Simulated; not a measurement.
# Ni6Se8P2, PBE: a self-consistent calculation at fixed positions

Program: an electronic-structure code (development build), plane waves with its own PAW datasets. The cell is a known structure type with other elements put in, at an estimated volume. It was generated, and needn't be a real material.

## Input

Lengths are in Å, energies in eV and positions fractional. Keys for the starting density, mixing and convergence are left out.

```yaml
crystal:
  lattice:
    - [6.700248, 0.0, 0.0]
    - [0.0, 7.706323, 0.0]
    - [0.0, 0.0, 6.409835]
  atoms:
    - { symbol: Ni, position: [0.165, 0.0, 0.5] }
    - { symbol: Ni, position: [0.835, 0.5, 0.0] }
    - { symbol: Se, position: [0.33, 0.255, 0.367] }
    - { symbol: Se, position: [0.67, 0.245, 0.867] }
    - { symbol: Se, position: [0.67, 0.755, 0.867] }
    - { symbol: Se, position: [0.33, 0.745, 0.367] }
    - { symbol: P, position: [0.82, 0.0, 0.0] }
    - { symbol: P, position: [0.18, 0.5, 0.5] }
    - { symbol: Ni, position: [0.333, 0.245, 0.99] }
    - { symbol: Ni, position: [0.667, 0.255, 0.49] }
    - { symbol: Ni, position: [0.667, 0.745, 0.49] }
    - { symbol: Ni, position: [0.333, 0.755, 0.99] }
    - { symbol: Se, position: [0.83, 0.0, 0.36] }
    - { symbol: Se, position: [0.17, 0.5, 0.86] }
    - { symbol: Se, position: [0.14, 0.0, 0.875] }
    - { symbol: Se, position: [0.86, 0.5, 0.375] }
kpoints:
  mp_grid: { grid: [3, 3, 3], shift: [0.0, 0.5, 0.5] }
magnetization:
  spin_polarized: false
scf:
  occupations: { method: fermi_dirac, width: 0.0656 }
  lower_state_search: "off"
hamiltonian:
  pseudopotentials: { kind: paw }
  xc: pbe
basis:
  ecutwfc: 420
```

## Result

- Free energy: -80303.0444 eV per cell, -5018.9403 eV per atom (its zero depends on the PAW datasets)
- Energy extrapolated to zero smearing: -80302.9359 eV per cell
- Valence electrons: 246
- k-points at the start of the run: 8
- Spin: not polarised

Electrons near each atom are the smooth valence density's integral over a sphere (radii in Å: Ni 1.38, Se 1.40, P 1.39). The spheres may overlap, only waves up to 11 Å⁻¹ are summed, and the values aren't ionic charges.

| Atom | Electrons |
|---|---|
| Ni 1 | 17.55 |
| Ni 2 | 17.55 |
| Se 3 | 15.15 |
| Se 4 | 15.15 |
| Se 5 | 15.15 |
| Se 6 | 15.15 |
| P 7 | 4.73 |
| P 8 | 4.73 |
| Ni 9 | 17.58 |
| Ni 10 | 17.58 |
| Ni 11 | 17.58 |
| Ni 12 | 17.58 |
| Se 13 | 15.12 |
| Se 14 | 15.12 |
| Se 15 | 15.17 |
| Se 16 | 15.17 |

Long-wave Fourier components of the smooth valence density, as its integral over the cell times exp(-iG·r), in electrons:

| h k l | d, Å | Re | Im |
|---|---|---|---|
| 1 0 0 | 6.700 | -8.51 | 0.00 |
| 1 1 0 | 5.056 | 0.00 | -19.1 |
| 1 -1 0 | 5.056 | 0.00 | -19.1 |
| 0 1 1 | 4.928 | -20.5 | -0.32 |
| 0 1 -1 | 4.928 | -20.5 | 0.32 |
| 1 0 1 | 4.632 | 1.33 | -20.0 |
| 1 0 -1 | 4.632 | -1.33 | -20.0 |
| 1 1 1 | 3.970 | -11.0 | 1.33 |
| 1 1 -1 | 3.970 | -11.0 | -1.33 |
| 1 -1 1 | 3.970 | -11.0 | 1.33 |
| 1 -1 -1 | 3.970 | -11.0 | -1.33 |
| 0 2 0 | 3.853 | -24.9 | 0.00 |
| 2 0 0 | 3.350 | -86.6 | 0.00 |
| 1 2 0 | 3.340 | 92.7 | 0.00 |

This state isn't known to be the ground state.
